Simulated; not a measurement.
# B2Rh, LDA: a self-consistent calculation at fixed positions

Program: an electronic-structure code (development build), plane waves with its own PAW datasets. The cell is a known structure type with other elements put in, then strained and with its atoms displaced. It was generated, and needn't be a real material.

## Input

Lengths are in Å, energies in eV and positions fractional. Keys for the starting density, mixing and convergence are left out.

```yaml
crystal:
  lattice:
    - [3.188479, 0.026055, -0.024494]
    - [-1.571676, 2.788428, 0.01716]
    - [-0.02333, 0.005404, 3.121693]
  atoms:
    - { symbol: B, position: [0.352562, 0.681774, 0.528585] }
    - { symbol: B, position: [0.640539, 0.333428, 0.529452] }
    - { symbol: Rh, position: [0.014308, 0.006579, 0.985221] }
kpoints:
  mp_grid: { grid: [6, 6, 6], shift: [0.5, 0.0, 0.0] }
magnetization:
  spin_polarized: false
scf:
  occupations: { method: fermi_dirac, width: 0.1086 }
  lower_state_search: "off"
hamiltonian:
  pseudopotentials: { kind: paw }
  xc: lda
basis:
  ecutwfc: 420
```

## Result

- Free energy: -6577.5224 eV per cell, -2192.5075 eV per atom (its zero depends on the PAW datasets)
- Energy extrapolated to zero smearing: -6577.5013 eV per cell
- Valence electrons: 23
- k-points at the start of the run: 108
- Spin: not polarised

Electrons near each atom are the smooth valence density's integral over a sphere (radii in Å: B 1.15, Rh 1.40). The spheres may overlap, only waves up to 11 Å⁻¹ are summed, and the values aren't ionic charges.

| Atom | Electrons |
|---|---|
| B 1 | 3.07 |
| B 2 | 3.08 |
| Rh 3 | 16.49 |

Long-wave Fourier components of the smooth valence density, as its integral over the cell times exp(-iG·r), in electrons:

| h k l | d, Å | Re | Im |
|---|---|---|---|
| 0 0 1 | 3.121 | 8.18 | 1.59 |
| 0 1 0 | 2.801 | 8.96 | -0.36 |
| 1 0 0 | 2.790 | 8.46 | -0.95 |
| 1 -1 0 | 2.752 | 8.96 | -0.56 |
| 1 0 -1 | 2.092 | 7.75 | -1.16 |
| 0 1 1 | 2.089 | 7.60 | 0.26 |
| 0 1 -1 | 2.081 | 7.50 | -0.89 |
| 1 -1 -1 | 2.079 | 7.39 | -0.90 |
| 1 0 1 | 2.068 | 7.72 | -0.09 |
| 1 -1 1 | 2.049 | 7.29 | 0.27 |
| 1 1 0 | 1.623 | 4.73 | -0.60 |
| 1 -2 0 | 1.600 | 4.49 | -0.02 |
| 2 -1 0 | 1.594 | 4.47 | -0.58 |
| 0 0 2 | 1.561 | 4.46 | 0.66 |

This state isn't known to be the ground state.
